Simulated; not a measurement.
# Co2Cu4O6, LDA: a self-consistent calculation at fixed positions

Program: an electronic-structure code (development build), plane waves with its own PAW datasets. The cell is disordered. It was generated, and needn't be a real material.

## Input

Lengths are in Å, energies in eV and positions fractional. Keys for the starting density, mixing and convergence are left out.

```yaml
crystal:
  lattice:
    - [5.153036, -0.327325, -0.738687]
    - [0.068507, 5.384104, -0.003656]
    - [-1.329363, 1.07275, 4.642325]
  atoms:
    - { symbol: Co, position: [0.071957, 0.490033, 0.297474] }
    - { symbol: Co, position: [0.362706, 0.134004, 0.201592] }
    - { symbol: Cu, position: [0.134829, 0.074703, 0.648612] }
    - { symbol: Cu, position: [0.04449, 0.463952, 0.801769] }
    - { symbol: Cu, position: [0.501034, 0.71579, 0.578102] }
    - { symbol: Cu, position: [0.439789, 0.734111, 0.045498] }
    - { symbol: O, position: [0.537116, 0.171996, 0.652709] }
    - { symbol: O, position: [0.7479, 0.960035, 0.382647] }
    - { symbol: O, position: [0.937927, 0.808876, 0.903964] }
    - { symbol: O, position: [0.800472, 0.660674, 0.404419] }
    - { symbol: O, position: [0.722577, 0.112378, 0.034908] }
    - { symbol: O, position: [0.480187, 0.361886, 0.860789] }
kpoints:
  mp_grid: { grid: [4, 4, 4], shift: [0.0, 0.5, 0.0] }
magnetization:
  spin_polarized: false
scf:
  occupations: { method: gaussian, width: 0.0518 }
  lower_state_search: "off"
hamiltonian:
  pseudopotentials: { kind: paw }
  xc: lda
basis:
  ecutwfc: 420
```

## Result

- Free energy: -39655.1720 eV per cell, -3304.5977 eV per atom (its zero depends on the PAW datasets)
- Energy extrapolated to zero smearing: -39655.1619 eV per cell
- Valence electrons: 146
- k-points at the start of the run: 32
- Spin: not polarised

Electrons near each atom are the smooth valence density's integral over a sphere (radii in Å: Co 1.39, Cu 1.40, O 0.95). The spheres may overlap, only waves up to 11 Å⁻¹ are summed, and the values aren't ionic charges.

| Atom | Electrons |
|---|---|
| Co 1 | 16.54 |
| Co 2 | 16.69 |
| Cu 3 | 18.71 |
| Cu 4 | 18.89 |
| Cu 5 | 18.69 |
| Cu 6 | 18.76 |
| O 7 | 5.46 |
| O 8 | 5.56 |
| O 9 | 5.39 |
| O 10 | 5.61 |
| O 11 | 5.41 |
| O 12 | 5.47 |

Long-wave Fourier components of the smooth valence density, as the integral over the cell of the density times exp(-iG·r), in electrons:

| h k l | d, Å | Re | Im |
|---|---|---|---|
| 0 1 0 | 5.256 | -4.44 | 8.64 |
| 1 0 0 | 4.748 | -6.09 | -23.3 |
| 0 0 1 | 4.406 | -1.56 | 7.95 |
| 1 0 -1 | 4.205 | -8.17 | -14.7 |
| 0 1 1 | 3.794 | -2.83 | -3.58 |
| 1 1 0 | 3.600 | -29.5 | -17.7 |
| 1 -1 -1 | 3.583 | -13.0 | -10.9 |
| 1 -1 0 | 3.452 | -5.77 | 18.8 |
| 0 1 -1 | 3.072 | -5.85 | 0.38 |
| 1 1 -1 | 3.049 | -7.32 | -3.10 |
| 1 0 1 | 2.720 | -4.28 | 6.55 |
| 0 2 0 | 2.628 | 1.42 | -25.7 |
| 1 1 1 | 2.584 | 15.9 | 24.9 |
| 2 0 -1 | 2.580 | -18.4 | 1.46 |

This state isn't known to be the ground state. Spin polarisation was switched off, and a magnetic state may lie much lower.
